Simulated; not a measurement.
# Pd5Sr, r2SCAN: a self-consistent calculation at fixed positions

Program: an electronic-structure code (development build), plane waves with its own PAW datasets. The cell matches entry 1523822 of the Crystallography Open Database, at 1.021 times its volume per atom.

## Input

Lengths are in Å, energies in eV and positions fractional. Keys for the starting density, mixing and convergence are left out.

```yaml
crystal:
  lattice:
    - [5.44886708, 0.0, 0.0]
    - [-2.72443354, 4.71885382, 0.0]
    - [0.0, 0.0, 4.4469039]
  atoms:
    - { symbol: Pd, position: [0.3333, 0.6667, 0.0] }
    - { symbol: Pd, position: [0.6666, 0.3333, 0.0] }
    - { symbol: Pd, position: [0.5, 0.0, 0.5] }
    - { symbol: Pd, position: [0.5, 0.5, 0.5] }
    - { symbol: Pd, position: [0.0, 0.5, 0.5] }
    - { symbol: Sr, position: [0.0, 0.0, 0.0] }
kpoints:
  mp_grid: { grid: [4, 4, 4], shift: [0.0, 0.0, 0.5] }
magnetization:
  spin_polarized: true
scf:
  occupations: { method: fermi_dirac }
hamiltonian:
  pseudopotentials: { kind: paw }
  xc: r2scan
basis:
  ecutwfc: 500
```

## Result

- Free energy: -38486.1424 eV per cell, -6414.3571 eV per atom (its zero depends on the PAW datasets)
- Energy extrapolated to zero smearing: -38486.0449 eV per cell
- Valence electrons: 100
- k-points at the start of the run: 14
- Spin: collinear, with every site's spin moment under 0.01 μB

Electrons near each atom are the smooth valence density's integral over a sphere (radii in Å: Pd 1.40, Sr 1.40). The spheres may overlap, only waves up to 11 Å⁻¹ are summed, and the values aren't ionic charges.

| Atom | Electrons |
|---|---|
| Pd 1 | 17.30 |
| Pd 2 | 17.30 |
| Pd 3 | 17.33 |
| Pd 4 | 17.33 |
| Pd 5 | 17.33 |
| Sr 6 | 8.03 |

Long-wave Fourier components of the smooth valence density, as its integral over the cell times exp(-iG·r), in electrons:

| h k l | d, Å | Re | Im |
|---|---|---|---|
| 1 0 0 | 4.719 | -23.1 | 0.00 |
| 1 -1 0 | 4.719 | -23.1 | 0.00 |
| 0 1 0 | 4.719 | -23.0 | 0.00 |
| 0 0 1 | 4.447 | -7.93 | 0.00 |
| 1 0 1 | 3.236 | 4.99 | 0.00 |
| 1 0 -1 | 3.236 | 4.99 | 0.00 |
| 1 -1 1 | 3.236 | 4.99 | 0.00 |
| 1 -1 -1 | 3.236 | 4.99 | 0.00 |
| 0 1 1 | 3.236 | 5.00 | 0.00 |
| 0 1 -1 | 3.236 | 5.00 | 0.00 |
| 2 -1 0 | 2.724 | 14.7 | 0.01 |
| 1 1 0 | 2.724 | 14.7 | 0.01 |
| 1 -2 0 | 2.724 | 14.7 | 0.01 |
| 2 0 0 | 2.359 | 21.7 | -0.01 |

This state isn't known to be the ground state.
